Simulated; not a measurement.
# Y2Ni4, a composed functional: a self-consistent calculation at fixed positions

Program: an electronic-structure code (development build), plane waves with its own PAW datasets. The cell is strained, with displaced atoms. It was generated, and needn't be a real material.

## Input

Lengths are in Å, energies in eV and positions fractional. Keys for the starting density, mixing and convergence are left out.

```yaml
crystal:
  lattice:
    - [0.005937, 3.554406, 3.560391]
    - [3.568818, -0.00213, 3.568457]
    - [3.565449, 3.559103, 0.00124]
  atoms:
    - { symbol: "Y", position: [0.971366, 0.019713, 0.993613], spin: 0.0 }
    - { symbol: "Y", position: [0.204879, 0.297148, 0.237229], spin: 0.0 }
    - { symbol: Ni, position: [0.598057, 0.679973, 0.596823], spin: 2.0 }
    - { symbol: Ni, position: [0.127119, 0.614455, 0.582584], spin: -2.0 }
    - { symbol: Ni, position: [0.612678, 0.623704, 0.146037], spin: 2.0 }
    - { symbol: Ni, position: [0.633351, 0.123869, 0.631802], spin: -2.0 }
kpoints:
  mp_grid: { grid: [3, 3, 3], shift: [0, 0, 0] }
magnetization:
  spin_polarized: true
scf:
  occupations: { method: gaussian, width: 0.1425 }
hamiltonian:
  pseudopotentials: { kind: paw }
  xc:
    exchange: pbe
    correlation: pbe
    exx: { coeff: 0.224, omega: 0.137 }
basis:
  ecutwfc: 420
```

## Result

The hybrid ran on the mesh above. Its free energy and density were then corrected to a 5×5×5 mesh, by adding the change that a PBE run showed between the two meshes.

- Free energy: -31054.7779 eV per cell, -5175.7963 eV per atom (its zero depends on the PAW datasets)
- Valence electrons: 94
- k-points at the start of the run: 14
- Spin: collinear, with every site's spin moment under 0.01 μB

Electrons near each atom are the smooth valence density's integral over a sphere (radii in Å: Y 1.40, Ni 1.38). The spheres may overlap, only waves up to 11 Å⁻¹ are summed, and the values aren't ionic charges.

| Atom | Electrons |
|---|---|
| Y 1 | 9.01 |
| Y 2 | 9.05 |
| Ni 3 | 17.89 |
| Ni 4 | 17.92 |
| Ni 5 | 17.92 |
| Ni 6 | 17.89 |

Long-wave Fourier components of the smooth valence density, as its integral over the cell times exp(-iG·r), in electrons:

| h k l | d, Å | Re | Im |
|---|---|---|---|
| 0 1 0 | 4.118 | -13.3 | 16.5 |
| 1 1 1 | 4.115 | -12.7 | -15.5 |
| 0 0 1 | 4.113 | -19.5 | 8.83 |
| 1 0 0 | 4.106 | -15.0 | 13.9 |
| 0 1 1 | 3.564 | 4.84 | 1.72 |
| 1 1 0 | 3.564 | -1.47 | 0.68 |
| 1 0 1 | 3.558 | 0.97 | -0.40 |
| 1 2 1 | 2.523 | 8.04 | 8.39 |
| 0 1 -1 | 2.520 | 6.18 | -13.2 |
| 1 1 2 | 2.519 | 6.41 | 6.43 |
| 1 -1 0 | 2.517 | 5.85 | 12.2 |
| 1 0 -1 | 2.517 | 8.93 | 2.07 |
| 2 1 1 | 2.515 | 8.52 | -4.69 |
| 1 2 0 | 2.151 | 23.4 | 13.2 |

This state isn't known to be the ground state.
